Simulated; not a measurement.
# Sr4Se4, PBE: a self-consistent calculation at fixed positions

Program: an electronic-structure code (development build), plane waves with its own PAW datasets. The cell is disordered. It was generated, and needn't be a real material.

## Input

Lengths are in Å, energies in eV and positions fractional. Keys for the starting density, mixing and convergence are left out.

```yaml
crystal:
  lattice:
    - [7.385616, -0.40955, 0.823376]
    - [0.08137, 6.059826, -0.0273]
    - [-0.675462, -0.571027, 5.739337]
  atoms:
    - { symbol: Sr, position: [0.46207, 0.19277, 0.865788] }
    - { symbol: Sr, position: [0.856966, 0.682579, 0.873404] }
    - { symbol: Sr, position: [0.209075, 0.827185, 0.471233] }
    - { symbol: Sr, position: [0.746043, 0.380943, 0.340296] }
    - { symbol: Se, position: [0.395324, 0.695888, 0.948459] }
    - { symbol: Se, position: [0.707205, 0.897118, 0.450667] }
    - { symbol: Se, position: [0.993472, 0.155409, 0.804883] }
    - { symbol: Se, position: [0.141233, 0.424789, 0.129378] }
kpoints:
  mp_grid: { grid: [3, 3, 3], shift: [0.5, 0.0, 0.0] }
magnetization:
  spin_polarized: false
scf:
  occupations: { method: fermi_dirac }
  lower_state_search: "off"
hamiltonian:
  pseudopotentials: { kind: paw }
  xc: pbe
basis:
  ecutwfc: 420
```

## Result

- Free energy: -36060.8350 eV per cell, -4507.6044 eV per atom (its zero depends on the PAW datasets)
- Energy extrapolated to zero smearing: -36060.7462 eV per cell
- Valence electrons: 104
- k-points at the start of the run: 14
- Spin: not polarised

Electrons near each atom are the smooth valence density's integral over a sphere (radii in Å: Sr 1.40, Se 1.40). The spheres may overlap, only waves up to 11 Å⁻¹ are summed, and the values aren't ionic charges.

| Atom | Electrons |
|---|---|
| Sr 1 | 8.04 |
| Sr 2 | 8.05 |
| Sr 3 | 8.01 |
| Sr 4 | 8.06 |
| Se 5 | 15.00 |
| Se 6 | 14.97 |
| Se 7 | 14.97 |
| Se 8 | 15.06 |

Long-wave Fourier components of the smooth valence density, as the integral over the cell of the density times exp(-iG·r), in electrons:

| h k l | d, Å | Re | Im |
|---|---|---|---|
| 1 0 0 | 7.436 | 7.50 | -0.77 |
| 0 1 0 | 6.022 | -0.57 | 5.28 |
| 0 0 1 | 5.775 | 13.4 | 6.65 |
| 1 -1 0 | 4.780 | -2.24 | 27.9 |
| 1 1 0 | 4.585 | -2.80 | -3.70 |
| 1 0 -1 | 4.572 | 0.11 | -23.8 |
| 1 0 1 | 4.550 | 1.00 | -19.7 |
| 0 1 -1 | 4.404 | -22.6 | -21.0 |
| 0 1 1 | 3.966 | -17.8 | 7.26 |
| 1 -1 1 | 3.836 | 2.38 | 21.8 |
| 1 1 -1 | 3.745 | -8.91 | -16.6 |
| 2 0 0 | 3.718 | -4.59 | -0.30 |
| 1 -1 -1 | 3.546 | -2.38 | 0.01 |
| 1 1 1 | 3.455 | 9.82 | 4.84 |

This state isn't known to be the ground state.
